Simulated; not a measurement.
# Cr2As2, LDA +U: a self-consistent calculation at fixed positions

Program: an electronic-structure code (development build), plane waves with its own PAW datasets. The cell is a known structure type with other elements put in, at an estimated volume. It was generated, and needn't be a real material.

## Input

Lengths are in Å, energies in eV and positions fractional. Keys for the starting density, mixing and convergence are left out.

```yaml
crystal:
  lattice:
    - [5.27877626, 2.63938813, 2.63938813]
    - [2.63938813, 5.27877626, 2.63938813]
    - [2.63938813, 2.63938813, 5.27877626]
  atoms:
    - { symbol: Cr, position: [0.0, 0.0, 0.0], spin: 3.0 }
    - { symbol: Cr, position: [0.5, 0.5, 0.5], spin: -3.0 }
    - { symbol: As, position: [0.25, 0.25, 0.25] }
    - { symbol: As, position: [0.75, 0.75, 0.75] }
kpoints:
  mp_grid: { grid: [6, 6, 6], shift: [0.0, 0.0, 0.0] }
magnetization:
  spin_polarized: true
scf:
  occupations: { method: fermi_dirac }
hamiltonian:
  pseudopotentials: { kind: paw }
  xc: lda
  hubbard:
    projectors: all-electron-ortho-atomic
    sites: [{ species: Cr, l: d, u_eff: 5.93 }]
basis:
  ecutwfc: 420
```

## Result

- Free energy: -16186.4736 eV per cell, -4046.6184 eV per atom (its zero depends on the PAW datasets)
- Energy extrapolated to zero smearing: -16186.4405 eV per cell
- Valence electrons: 58
- k-points at the start of the run: 32
- Spin: collinear
- Total spin moment of the cell: about 0.0 μB

Electrons near each atom are the smooth valence density's integral over a sphere (radii in Å: Cr 1.40, As 1.40). The spheres may overlap, only waves up to 11 Å⁻¹ are summed, and the values aren't ionic charges. The spin moments are the program's own, from other spheres that don't overlap.

| Atom | Electrons | Spin moment, μB |
|---|---|---|
| Cr 1 | 13.16 | 3.81 |
| Cr 2 | 13.16 | -3.81 |
| As 3 | 14.17 | 0.00 |
| As 4 | 14.17 | 0.00 |

Long-wave Fourier components of the smooth valence density, as the integral over the cell of the density times exp(-iG·r), in electrons:

| h k l | d, Å | Re | Im |
|---|---|---|---|
| 2 2 2 | 3.048 | -1.36 | 0.00 |
| 0 1 1 | 3.048 | -1.37 | 0.00 |
| 1 0 1 | 3.048 | -1.37 | 0.00 |
| 1 1 0 | 3.048 | -1.37 | 0.00 |
| 1 1 2 | 2.639 | 35.5 | 0.00 |
| 1 2 1 | 2.639 | 35.5 | 0.00 |
| 2 1 1 | 2.639 | 35.5 | 0.00 |
| 2 3 3 | 1.866 | 25.7 | 0.00 |
| 3 2 3 | 1.866 | 25.7 | 0.00 |
| 3 3 2 | 1.866 | 25.7 | 0.00 |
| 0 1 -1 | 1.866 | 25.6 | 0.00 |
| 1 0 -1 | 1.866 | 25.6 | 0.00 |
| 1 -1 0 | 1.866 | 25.6 | 0.00 |
| 3 3 4 | 1.592 | -0.96 | 0.00 |

This state isn't known to be the ground state.
